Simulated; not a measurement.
# Ge2Cl6, a composed functional: a self-consistent calculation at fixed positions

Program: an electronic-structure code (development build), plane waves with its own PAW datasets. The cell is a known structure type with other elements put in, then strained and with its atoms displaced. It was generated, and needn't be a real material.

## Input

Lengths are in Å, energies in eV and positions fractional. Keys for the starting density, mixing and convergence are left out.

```yaml
crystal:
  lattice:
    - [3.085862, 5.280995, 0.020317]
    - [3.038272, -5.253466, -0.036862]
    - [2.021404, -0.021561, -5.690935]
  atoms:
    - { symbol: Ge, position: [0.167213, 0.827596, 0.526556] }
    - { symbol: Ge, position: [0.796578, 0.141187, 0.497758] }
    - { symbol: Cl, position: [0.566848, 0.877965, 0.325373] }
    - { symbol: Cl, position: [0.086043, 0.389648, 0.732617] }
    - { symbol: Cl, position: [0.451432, 0.098608, 0.722212] }
    - { symbol: Cl, position: [0.946419, 0.625413, 0.251913] }
    - { symbol: Cl, position: [0.755009, 0.761831, 0.727552] }
    - { symbol: Cl, position: [0.226604, 0.262833, 0.256654] }
kpoints:
  mp_grid: { grid: [4, 4, 3], shift: [0.5, 0.5, 0.0] }
magnetization:
  spin_polarized: false
scf:
  occupations: { method: fermi_dirac }
  lower_state_search: "off"
hamiltonian:
  pseudopotentials: { kind: paw }
  xc: { exchange: r2scan, correlation: pbe }
basis:
  ecutwfc: 500
```

## Result

- Free energy: -15111.3880 eV per cell, -1888.9235 eV per atom (its zero depends on the PAW datasets)
- Energy extrapolated to zero smearing: -15111.3345 eV per cell
- Valence electrons: 70
- k-points at the start of the run: 24
- Spin: not polarised

Electrons near each atom are the smooth valence density's integral over a sphere (radii in Å: Ge 1.40, Cl 1.28). The spheres may overlap, only waves up to 11 Å⁻¹ are summed, and the values aren't ionic charges.

| Atom | Electrons |
|---|---|
| Ge 1 | 12.86 |
| Ge 2 | 13.14 |
| Cl 3 | 6.39 |
| Cl 4 | 6.23 |
| Cl 5 | 6.34 |
| Cl 6 | 6.22 |
| Cl 7 | 6.30 |
| Cl 8 | 6.21 |

Long-wave Fourier components of the smooth valence density, as its integral over the cell times exp(-iG·r), in electrons:

| h k l | d, Å | Re | Im |
|---|---|---|---|
| 0 0 1 | 5.685 | -29.5 | 2.26 |
| 1 -1 0 | 5.267 | -11.6 | 2.21 |
| 1 0 0 | 5.083 | 9.99 | 0.59 |
| 0 1 0 | 5.032 | 13.1 | 2.31 |
| 1 0 1 | 4.498 | -7.12 | -2.84 |
| 0 1 1 | 4.495 | -13.3 | -0.36 |
| 1 -1 -1 | 3.885 | 10.9 | -0.06 |
| 1 -1 1 | 3.843 | 13.5 | -3.14 |
| 1 0 -1 | 3.336 | -5.53 | -1.02 |
| 0 1 -1 | 3.308 | -13.0 | -3.75 |
| 2 -1 0 | 3.015 | -16.0 | -2.38 |
| 1 1 1 | 3.013 | -15.7 | -2.66 |
| 1 -2 0 | 2.983 | -20.8 | 1.21 |
| 1 1 0 | 2.882 | -1.14 | 4.86 |

This state isn't known to be the ground state.
